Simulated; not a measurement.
# Sb4V2O10, BLYP: a self-consistent calculation at fixed positions

Program: an electronic-structure code (development build), plane waves with its own PAW datasets. The cell is strained, with displaced atoms. It was generated, and needn't be a real material.

## Input

Lengths are in Å, energies in eV and positions fractional. Keys for the starting density, mixing and convergence are left out.

```yaml
crystal:
  lattice:
    - [9.03330178, 2.40413533, -0.02411996]
    - [9.04481299, -2.44734444, 0.00211839]
    - [0.50284538, 0.02880505, -5.50063457]
  atoms:
    - { symbol: Sb, position: [0.87487663, 0.44754593, 0.85837655] }
    - { symbol: Sb, position: [0.56205902, 0.11201994, 0.6434103] }
    - { symbol: Sb, position: [0.11618254, 0.56464591, 0.15497958] }
    - { symbol: Sb, position: [0.44528639, 0.8789688, 0.34749796] }
    - { symbol: V, position: [0.36594759, 0.63802317, 0.74485412] }
    - { symbol: V, position: [0.62311097, 0.37494811, 0.24834804] }
    - { symbol: O, position: [0.03546904, 0.95817765, 0.75017672] }
    - { symbol: O, position: [0.95221874, 0.04572481, 0.24945603] }
    - { symbol: O, position: [0.57086147, 0.57888876, 0.97308038] }
    - { symbol: O, position: [0.42442703, 0.43512901, 0.51489302] }
    - { symbol: O, position: [0.42242429, 0.43417248, 0.03039885] }
    - { symbol: O, position: [0.57144326, 0.56904657, 0.47903988] }
    - { symbol: O, position: [0.62013576, 0.79279808, 0.64182194] }
    - { symbol: O, position: [0.21989956, 0.37439963, 0.86075754] }
    - { symbol: O, position: [0.37862302, 0.21451453, 0.36113456] }
    - { symbol: O, position: [0.79126365, 0.61692003, 0.15304612] }
kpoints:
  mp_grid: { grid: [4, 4, 4], shift: [0.0, 0.5, 0.0] }
magnetization:
  spin_polarized: false
scf:
  occupations: { method: fermi_dirac }
  lower_state_search: "off"
hamiltonian:
  pseudopotentials: { kind: paw }
  xc: blyp
basis:
  ecutwfc: 420
```

## Result

- Free energy: -37538.6773 eV per cell, -2346.1673 eV per atom (its zero depends on the PAW datasets)
- Energy extrapolated to zero smearing: -37538.6001 eV per cell
- Valence electrons: 146
- k-points at the start of the run: 32
- Spin: not polarised

Electrons near each atom are the smooth valence density's integral over a sphere (radii in Å: Sb 1.40, V 1.40, O 0.95). The spheres may overlap, only waves up to 11 Å⁻¹ are summed, and the values aren't ionic charges.

| Atom | Electrons |
|---|---|
| Sb 1 | 13.44 |
| Sb 2 | 13.38 |
| Sb 3 | 13.35 |
| Sb 4 | 13.38 |
| V 5 | 13.76 |
| V 6 | 13.81 |
| O 7 | 5.73 |
| O 8 | 5.71 |
| O 9 | 5.80 |
| O 10 | 5.75 |
| O 11 | 5.79 |
| O 12 | 5.77 |
| O 13 | 5.76 |
| O 14 | 5.76 |
| O 15 | 5.80 |
| O 16 | 5.81 |

Long-wave Fourier components of the smooth valence density, as its integral over the cell times exp(-iG·r), in electrons:

| h k l | d, Å | Re | Im |
|---|---|---|---|
| 1 1 0 | 9.000 | 6.43 | 0.35 |
| 0 0 1 | 5.500 | -0.72 | -1.57 |
| 1 1 1 | 4.898 | 0.91 | -1.10 |
| 0 1 0 | 4.691 | -32.5 | 1.97 |
| 1 0 0 | 4.677 | -33.2 | 0.40 |
| 1 1 -1 | 4.511 | -0.72 | -1.16 |
| 2 2 0 | 4.500 | 7.35 | 0.34 |
| 1 2 0 | 3.783 | 12.2 | 1.06 |
| 2 1 0 | 3.762 | 13.9 | 0.01 |
| 2 2 1 | 3.652 | 0.17 | 1.96 |
| 1 0 1 | 3.625 | 27.2 | 0.41 |
| 0 1 1 | 3.593 | -27.4 | 1.58 |
| 0 1 -1 | 3.545 | -23.0 | -1.73 |
| 1 0 -1 | 3.504 | 24.0 | -0.03 |

This state isn't known to be the ground state.
